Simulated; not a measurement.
# Cu2Pt2I4, HSE06: a self-consistent calculation at fixed positions

Program: an electronic-structure code (development build), plane waves with its own PAW datasets. The cell is a known structure type with other elements put in, at an estimated volume. It was generated, and needn't be a real material.

## Input

Lengths are in Å, energies in eV and positions fractional. Keys for the starting density, mixing and convergence are left out.

```yaml
crystal:
  lattice:
    - [5.015195, 4.037608, 0.0]
    - [5.015195, -4.037608, 0.0]
    - [0.0, 0.0, -6.131611]
  atoms:
    - { symbol: Cu, position: [0.5, 0.5, 0.0] }
    - { symbol: Cu, position: [0.5, 0.5, 0.5] }
    - { symbol: Pt, position: [0.2405, 0.7595, 0.75] }
    - { symbol: Pt, position: [0.7595, 0.2405, 0.25] }
    - { symbol: I, position: [0.6861, 0.9685, 0.75] }
    - { symbol: I, position: [0.3139, 0.0315, 0.25] }
    - { symbol: I, position: [0.9685, 0.6861, 0.25] }
    - { symbol: I, position: [0.0315, 0.3139, 0.75] }
kpoints:
  mp_grid: { grid: [2, 2, 2], shift: [0, 0, 0] }
magnetization:
  spin_polarized: false
scf:
  occupations: { method: cold, width: 0.0464 }
hamiltonian:
  pseudopotentials: { kind: paw }
  xc: hse06
basis:
  ecutwfc: 420
```

## Result

The hybrid ran on the mesh above. Its free energy and density were then corrected to a 3×3×3 mesh, by adding the change that a PBE run showed between the two meshes.

- Free energy: -68361.4859 eV per cell, -8545.1857 eV per atom (its zero depends on the PAW datasets)
- Valence electrons: 142
- k-points at the start of the run: 6
- Spin: not polarised

Electrons near each atom are the smooth valence density's integral over a sphere (radii in Å: Cu 1.40, Pt 1.40, I 1.40). The spheres may overlap, only waves up to 11 Å⁻¹ are summed, and the values aren't ionic charges.

| Atom | Electrons |
|---|---|
| Cu 1 | 18.14 |
| Cu 2 | 18.14 |
| Pt 3 | 16.61 |
| Pt 4 | 16.61 |
| I 5 | 14.90 |
| I 6 | 14.90 |
| I 7 | 14.90 |
| I 8 | 14.90 |

Long-wave Fourier components of the smooth valence density, as its integral over the cell times exp(-iG·r), in electrons:

| h k l | d, Å | Re | Im |
|---|---|---|---|
| 0 1 0 | 6.290 | -16.1 | 0.00 |
| 1 0 0 | 6.290 | -16.1 | 0.00 |
| 1 1 0 | 5.015 | 32.7 | 0.00 |
| 0 1 1 | 4.391 | -9.27 | 0.00 |
| 0 1 -1 | 4.391 | 9.27 | 0.00 |
| 1 0 1 | 4.391 | 9.27 | 0.00 |
| 1 0 -1 | 4.391 | -9.27 | 0.00 |
| 1 -1 0 | 4.038 | -4.33 | 0.00 |
| 1 -1 1 | 3.372 | -40.5 | 0.00 |
| 1 -1 -1 | 3.372 | 40.5 | 0.00 |
| 0 2 0 | 3.145 | 12.0 | 0.00 |
| 2 0 0 | 3.145 | 12.0 | 0.00 |
| 1 2 0 | 3.089 | -54.3 | 0.00 |
| 2 1 0 | 3.089 | -54.3 | 0.00 |

This state isn't known to be the ground state.
